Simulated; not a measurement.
# La4Pd7Si8, r2SCAN: a self-consistent calculation at fixed positions

Program: an electronic-structure code (development build), plane waves with its own PAW datasets. The cell is a crystal's, with a point defect. It was generated, and needn't be a real material.

## Input

Lengths are in Å, energies in eV and positions fractional. Keys for the starting density, mixing and convergence are left out.

```yaml
crystal:
  lattice:
    - [-2.072067, 6.53978, 5.003583]
    - [6.390811, -2.044773, 4.903479]
    - [2.152677, 2.125383, -4.897673]
  atoms:
    - { symbol: La, position: [0.999259, 0.004766, 0.001257] }
    - { symbol: La, position: [0.001775, 0.496771, 0.497834] }
    - { symbol: La, position: [0.493764, 0.997308, 0.490687] }
    - { symbol: La, position: [0.497315, 0.494518, 0.017862] }
    - { symbol: Pd, position: [0.376358, 0.132303, 0.012723] }
    - { symbol: Pd, position: [0.376673, 0.62459, 0.502689] }
    - { symbol: Pd, position: [0.879042, 0.629758, 0.000129] }
    - { symbol: Pd, position: [0.12259, 0.374206, 0.001595] }
    - { symbol: Pd, position: [0.120381, 0.867954, 0.483536] }
    - { symbol: Pd, position: [0.620857, 0.365374, 0.489615] }
    - { symbol: Pd, position: [0.627595, 0.876091, 0.999161] }
    - { symbol: Si, position: [0.191282, 0.188553, 0.619264] }
    - { symbol: Si, position: [0.191049, 0.684266, 0.127592] }
    - { symbol: Si, position: [0.697446, 0.192994, 0.128812] }
    - { symbol: Si, position: [0.696314, 0.678914, 0.626131] }
    - { symbol: Si, position: [0.320657, 0.314032, 0.385724] }
    - { symbol: Si, position: [0.318731, 0.814954, 0.886079] }
    - { symbol: Si, position: [0.808261, 0.313431, 0.866765] }
    - { symbol: Si, position: [0.815581, 0.812266, 0.367215] }
kpoints:
  mp_grid: { grid: [3, 3, 4], shift: [0.5, 0.5, 0.0] }
magnetization:
  spin_polarized: false
scf:
  occupations: { method: fermi_dirac }
  lower_state_search: "off"
hamiltonian:
  pseudopotentials: { kind: paw }
  xc: r2scan
basis:
  ecutwfc: 500
```

## Result

- Free energy: -79088.3338 eV per cell, -4162.5439 eV per atom (its zero depends on the PAW datasets)
- Energy extrapolated to zero smearing: -79088.1767 eV per cell
- Valence electrons: 202
- k-points at the start of the run: 19
- Spin: not polarised

Electrons near each atom are the smooth valence density's integral over a sphere (radii in Å: La 1.40, Pd 1.40, Si 1.40). The spheres may overlap, only waves up to 11 Å⁻¹ are summed, and the values aren't ionic charges.

| Atom | Electrons |
|---|---|
| La 1 | 8.16 |
| La 2 | 8.18 |
| La 3 | 8.19 |
| La 4 | 8.21 |
| Pd 5 | 17.53 |
| Pd 6 | 17.53 |
| Pd 7 | 17.58 |
| Pd 8 | 17.52 |
| Pd 9 | 17.53 |
| Pd 10 | 17.61 |
| Pd 11 | 17.51 |
| Si 12 | 3.44 |
| Si 13 | 3.65 |
| Si 14 | 3.45 |
| Si 15 | 3.55 |
| Si 16 | 3.68 |
| Si 17 | 3.52 |
| Si 18 | 3.44 |
| Si 19 | 3.47 |

Long-wave Fourier components of the smooth valence density, as the integral over the cell of the density times exp(-iG·r), in electrons:

| h k l | d, Å | Re | Im |
|---|---|---|---|
| 1 0 0 | 8.002 | -11.5 | -11.9 |
| 0 1 0 | 7.840 | -12.1 | 10.5 |
| 1 -1 0 | 6.026 | 0.06 | -16.2 |
| 1 1 0 | 5.253 | -15.3 | 3.75 |
| 1 0 -1 | 5.203 | 12.8 | 10.2 |
| 0 1 -1 | 5.172 | 11.4 | -9.88 |
| 0 0 1 | 5.168 | 15.3 | -5.25 |
| 1 1 -1 | 4.925 | -77.2 | 1.43 |
| 2 0 0 | 4.001 | 15.0 | -12.6 |
| 1 -1 1 | 3.929 | 9.85 | 14.0 |
| 0 2 0 | 3.920 | 7.55 | 14.2 |
| 1 -1 -1 | 3.917 | 16.7 | 14.3 |
| 2 0 -1 | 3.844 | 0.43 | 14.6 |
| 1 0 1 | 3.802 | 8.97 | 10.8 |

This state isn't known to be the ground state.
